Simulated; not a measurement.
# K2Cd2N6FO11, LDA: a self-consistent calculation at fixed positions

Program: an electronic-structure code (development build), plane waves with its own PAW datasets. The cell is a crystal's, with a point defect. It was generated, and needn't be a real material.

## Input

Lengths are in Å, energies in eV and positions fractional. Keys for the starting density, mixing and convergence are left out.

```yaml
crystal:
  lattice:
    - [5.676071, 0.017734, -5.35371]
    - [0.026121, 5.399469, 0.008387]
    - [5.557429, 0.034508, 5.235069]
  atoms:
    - { symbol: K, position: [0.998301, 0.001879, 0.997443] }
    - { symbol: K, position: [0.492416, 0.99659, 0.503353] }
    - { symbol: Cd, position: [0.986417, 0.488737, 0.499301] }
    - { symbol: Cd, position: [0.512275, 0.503851, 0.013415] }
    - { symbol: "N", position: [0.244388, 0.501076, 0.741115] }
    - { symbol: "N", position: [0.754685, 0.504628, 0.231101] }
    - { symbol: "N", position: [0.991187, 0.022638, 0.485332] }
    - { symbol: "N", position: [0.489691, 0.994615, 0.001226] }
    - { symbol: "N", position: [0.244718, 0.502476, 0.25999] }
    - { symbol: "N", position: [0.752454, 0.503036, 0.759699] }
    - { symbol: F, position: [0.24078, 0.22968, 0.755832] }
    - { symbol: O, position: [0.738796, 0.253089, 0.248806] }
    - { symbol: O, position: [0.27038, 0.75334, 0.746826] }
    - { symbol: O, position: [0.743971, 0.770418, 0.251252] }
    - { symbol: O, position: [0.141277, 0.016047, 0.374642] }
    - { symbol: O, position: [0.629087, 0.990501, 0.873874] }
    - { symbol: O, position: [0.372482, 0.02054, 0.142558] }
    - { symbol: O, position: [0.865395, 0.008715, 0.623692] }
    - { symbol: O, position: [0.113505, 0.49999, 0.114219] }
    - { symbol: O, position: [0.624674, 0.500607, 0.624232] }
    - { symbol: O, position: [0.365803, 0.524311, 0.384845] }
    - { symbol: O, position: [0.884742, 0.501697, 0.889105] }
kpoints:
  mp_grid: { grid: [3, 4, 3], shift: [0.0, 0.0, 0.0] }
magnetization:
  spin_polarized: false
scf:
  occupations: { method: fermi_dirac, width: 0.0282 }
  lower_state_search: "off"
hamiltonian:
  pseudopotentials: { kind: paw }
  xc: lda
basis:
  ecutwfc: 420
```

## Result

- Free energy: -28324.8149 eV per cell, -1287.4916 eV per atom (its zero depends on the PAW datasets)
- Energy extrapolated to zero smearing: -28324.7813 eV per cell
- Valence electrons: 161
- k-points at the start of the run: 19
- Spin: not polarised

Electrons near each atom are the smooth valence density's integral over a sphere (radii in Å: K 1.40, Cd 1.40, N 1.02, F 0.96, O 0.95). The spheres may overlap, only waves up to 11 Å⁻¹ are summed, and the values aren't ionic charges.

| Atom | Electrons |
|---|---|
| K 1 | 7.79 |
| K 2 | 7.80 |
| Cd 3 | 18.50 |
| Cd 4 | 18.51 |
| N 5 | 4.96 |
| N 6 | 5.05 |
| N 7 | 5.08 |
| N 8 | 5.08 |
| N 9 | 4.85 |
| N 10 | 4.80 |
| F 11 | 6.69 |
| O 12 | 5.59 |
| O 13 | 5.57 |
| O 14 | 5.48 |
| O 15 | 5.53 |
| O 16 | 5.50 |
| O 17 | 5.55 |
| O 18 | 5.53 |
| O 19 | 5.36 |
| O 20 | 5.45 |
| O 21 | 5.56 |
| O 22 | 5.44 |

Long-wave Fourier components of the smooth valence density, as its integral over the cell times exp(-iG·r), in electrons:

| h k l | d, Å | Re | Im |
|---|---|---|---|
| 1 0 0 | 7.789 | -0.15 | 1.38 |
| 0 0 1 | 7.621 | 0.21 | -1.02 |
| 1 0 1 | 5.615 | -25.8 | 2.82 |
| 0 1 0 | 5.399 | -27.3 | -2.20 |
| 1 0 -1 | 5.293 | -27.6 | 0.59 |
| 1 1 0 | 4.446 | -3.04 | -7.31 |
| 1 -1 0 | 4.429 | -0.30 | 0.97 |
| 0 1 1 | 4.424 | -0.52 | 2.56 |
| 0 1 -1 | 4.387 | -1.59 | 0.45 |
| 1 1 1 | 3.911 | 16.0 | -0.66 |
| 2 0 0 | 3.894 | 13.5 | 1.23 |
| 1 -1 1 | 3.874 | 16.0 | -3.24 |
| 0 0 2 | 3.811 | 15.8 | -1.92 |
| 1 -1 -1 | 3.786 | 18.1 | -3.25 |

This state isn't known to be the ground state.
